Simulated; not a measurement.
# Ti2Te2, PBE +U: a self-consistent calculation at fixed positions

Program: an electronic-structure code (development build), plane waves with its own PAW datasets. The cell is a known structure type with other elements put in, at an estimated volume. It was generated, and needn't be a real material.

## Input

Lengths are in Å, energies in eV and positions fractional. Keys for the starting density, mixing and convergence are left out.

```yaml
crystal:
  lattice:
    - [5.960621, 2.9803105, 2.9803105]
    - [2.9803105, 5.960621, 2.9803105]
    - [2.9803105, 2.9803105, 5.960621]
  atoms:
    - { symbol: Ti, position: [0.0, 0.0, 0.0], spin: 2.0 }
    - { symbol: Ti, position: [0.5, 0.5, 0.5], spin: -2.0 }
    - { symbol: Te, position: [0.25, 0.25, 0.25] }
    - { symbol: Te, position: [0.75, 0.75, 0.75] }
kpoints:
  mp_grid: { grid: [5, 5, 5], shift: [0.0, 0.0, 0.0] }
magnetization:
  spin_polarized: true
scf:
  occupations: { method: fermi_dirac, width: 0.0361 }
hamiltonian:
  pseudopotentials: { kind: paw }
  xc: pbe
  hubbard:
    projectors: all-electron-ortho-atomic
    sites: [{ species: Ti, l: d, u_eff: 6.55 }]
basis:
  ecutwfc: 420
```

## Result

- Free energy: -18955.6752 eV per cell, -4738.9188 eV per atom (its zero depends on the PAW datasets)
- Energy extrapolated to zero smearing: -18955.6752 eV per cell
- Valence electrons: 56
- k-points at the start of the run: 63 (the crystal's symmetry wasn't imposed)
- Spin: collinear
- Total spin moment of the cell: about 0.0 μB

Electrons near each atom are the smooth valence density's integral over a sphere (radii in Å: Ti 1.40, Te 1.40). The spheres may overlap, only waves up to 11 Å⁻¹ are summed, and the values aren't ionic charges. The spin moments are the program's own, from other spheres that don't overlap.

| Atom | Electrons | Spin moment, μB |
|---|---|---|
| Ti 1 | 10.49 | 1.76 |
| Ti 2 | 10.49 | -1.76 |
| Te 3 | 14.33 | 0.00 |
| Te 4 | 14.33 | 0.00 |

Long-wave Fourier components of the smooth valence density, as its integral over the cell times exp(-iG·r), in electrons:

| h k l | d, Å | Re | Im |
|---|---|---|---|
| 0 1 1 | 3.441 | -5.21 | 0.00 |
| 1 0 1 | 3.441 | -5.21 | 0.00 |
| 1 1 0 | 3.441 | -5.11 | 0.00 |
| 2 2 2 | 3.441 | -5.20 | 0.00 |
| 1 1 2 | 2.980 | 33.1 | 0.00 |
| 1 2 1 | 2.980 | 33.2 | 0.00 |
| 2 1 1 | 2.980 | 33.2 | 0.00 |
| 1 0 -1 | 2.107 | 23.4 | 0.00 |
| 1 -1 0 | 2.107 | 23.1 | 0.00 |
| 2 3 3 | 2.107 | 23.1 | 0.00 |
| 0 1 -1 | 2.107 | 23.4 | 0.00 |
| 3 2 3 | 2.107 | 23.1 | 0.00 |
| 3 3 2 | 2.107 | 23.4 | 0.00 |
| 1 3 2 | 1.797 | -1.88 | 0.00 |

This state isn't known to be the ground state.
